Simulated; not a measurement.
# Pt2Sn2, a composed functional: a self-consistent calculation at fixed positions

Program: an electronic-structure code (development build), plane waves with its own PAW datasets. The cell is strained, with displaced atoms. It was generated, and needn't be a real material.

## Input

Lengths are in Å, energies in eV and positions fractional. Keys for the starting density, mixing and convergence are left out.

```yaml
crystal:
  lattice:
    - [4.282371, -0.031452, 0.108317]
    - [-2.168423, 3.63649, 0.061826]
    - [0.143682, 0.177654, 5.414576]
  atoms:
    - { symbol: Pt, position: [0.135095, 0.08691, 0.014423] }
    - { symbol: Pt, position: [0.959428, 0.006524, 0.536965] }
    - { symbol: Sn, position: [0.469829, 0.684676, 0.270609] }
    - { symbol: Sn, position: [0.665062, 0.295562, 0.789915] }
kpoints:
  mp_grid: { grid: [5, 5, 4], shift: [0.5, 0.5, 0.0] }
magnetization:
  spin_polarized: false
scf:
  occupations: { method: fermi_dirac, width: 0.0644 }
  lower_state_search: "off"
hamiltonian:
  pseudopotentials: { kind: paw }
  xc:
    exchange: { pbe: { weight: 1.0, kappa: 1.133, mu: 0.1607 } }
    correlation: lda
basis:
  ecutwfc: 420
```

## Result

- Free energy: -37116.6998 eV per cell, -9279.1749 eV per atom (its zero depends on the PAW datasets)
- Energy extrapolated to zero smearing: -37116.6888 eV per cell
- Valence electrons: 64
- k-points at the start of the run: 51
- Spin: not polarised

Electrons near each atom are the smooth valence density's integral over a sphere (radii in Å: Pt 1.40, Sn 1.40). The spheres may overlap, only waves up to 11 Å⁻¹ are summed, and the values aren't ionic charges.

| Atom | Electrons |
|---|---|
| Pt 1 | 17.37 |
| Pt 2 | 17.22 |
| Sn 3 | 12.44 |
| Sn 4 | 12.65 |

Long-wave Fourier components of the smooth valence density, as its integral over the cell times exp(-iG·r), in electrons:

| h k l | d, Å | Re | Im |
|---|---|---|---|
| 0 0 1 | 5.401 | 1.71 | 1.89 |
| 1 -1 0 | 3.710 | 20.1 | 2.28 |
| 1 0 0 | 3.654 | 6.62 | 0.00 |
| 0 1 0 | 3.615 | 17.0 | -7.50 |
| 1 0 1 | 3.142 | -13.3 | -3.50 |
| 0 1 1 | 3.099 | 13.4 | -5.66 |
| 1 -1 1 | 3.075 | 11.5 | -14.9 |
| 1 -1 -1 | 3.041 | -14.1 | -3.29 |
| 1 0 -1 | 2.922 | 6.40 | -14.4 |
| 0 1 -1 | 2.917 | -15.6 | -10.5 |
| 0 0 2 | 2.700 | 4.78 | -0.68 |
| 1 0 2 | 2.257 | 17.8 | -14.8 |
| 0 1 2 | 2.235 | 17.6 | -10.5 |
| 1 -1 2 | 2.196 | 16.9 | -8.05 |

This state isn't known to be the ground state.
